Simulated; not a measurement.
# NiTb, HSE06: a self-consistent calculation at fixed positions

Program: an electronic-structure code (development build), plane waves with its own PAW datasets. The cell is a known structure type with other elements put in, at an estimated volume. It was generated, and needn't be a real material.

## Input

Lengths are in Å, energies in eV and positions fractional. Keys for the starting density, mixing and convergence are left out.

```yaml
crystal:
  lattice:
    - [3.385444, 0.0, 0.0]
    - [0.0, 3.385444, 0.0]
    - [0.0, 0.0, 3.385444]
  atoms:
    - { symbol: Ni, position: [0.0, 0.0, 0.0] }
    - { symbol: Tb, position: [0.5, 0.5, 0.5] }
kpoints:
  mp_grid: { grid: [3, 3, 3], shift: [0, 0, 0] }
magnetization:
  spin_polarized: false
scf:
  occupations: { method: gaussian, width: 0.156 }
hamiltonian:
  pseudopotentials: { kind: paw }
  xc: hse06
basis:
  ecutwfc: 420
```

## Result

The hybrid ran on the mesh above. Its free energy and density were then corrected to a 5×5×5 mesh, by adding the change that a PBE run showed between the two meshes.

- Free energy: -15776.4581 eV per cell, -7888.2291 eV per atom (its zero depends on the PAW datasets)
- Valence electrons: 37
- Spin: not polarised

Electrons near each atom are the smooth valence density's integral over a sphere (radii in Å: Ni 1.38, Tb 1.40). The spheres may overlap, only waves up to 11 Å⁻¹ are summed, and the values aren't ionic charges.

| Atom | Electrons |
|---|---|
| Ni 1 | 17.61 |
| Tb 2 | 16.73 |

Long-wave Fourier components of the smooth valence density, as the integral over the cell of the density times exp(-iG·r), in electrons:

| h k l | d, Å | Re | Im |
|---|---|---|---|
| 0 0 1 | 3.385 | 1.95 | 0.00 |
| 0 1 0 | 3.385 | 1.95 | 0.00 |
| 1 0 0 | 3.385 | 1.95 | 0.00 |
| 0 1 1 | 2.394 | 21.4 | 0.00 |
| 0 1 -1 | 2.394 | 21.4 | 0.00 |
| 1 0 1 | 2.394 | 21.4 | 0.00 |
| 1 0 -1 | 2.394 | 21.4 | 0.00 |
| 1 1 0 | 2.394 | 21.4 | 0.00 |
| 1 -1 0 | 2.394 | 21.4 | 0.00 |
| 1 1 1 | 1.955 | 2.82 | 0.00 |
| 1 1 -1 | 1.955 | 2.82 | 0.00 |
| 1 -1 1 | 1.955 | 2.82 | 0.00 |
| 1 -1 -1 | 1.955 | 2.82 | 0.00 |
| 0 0 2 | 1.693 | 14.8 | 0.00 |

A later search on this cell and these settings reached a lower state, so the state above isn't the ground state. Spin polarisation was switched off, and a magnetic state may lie much lower.
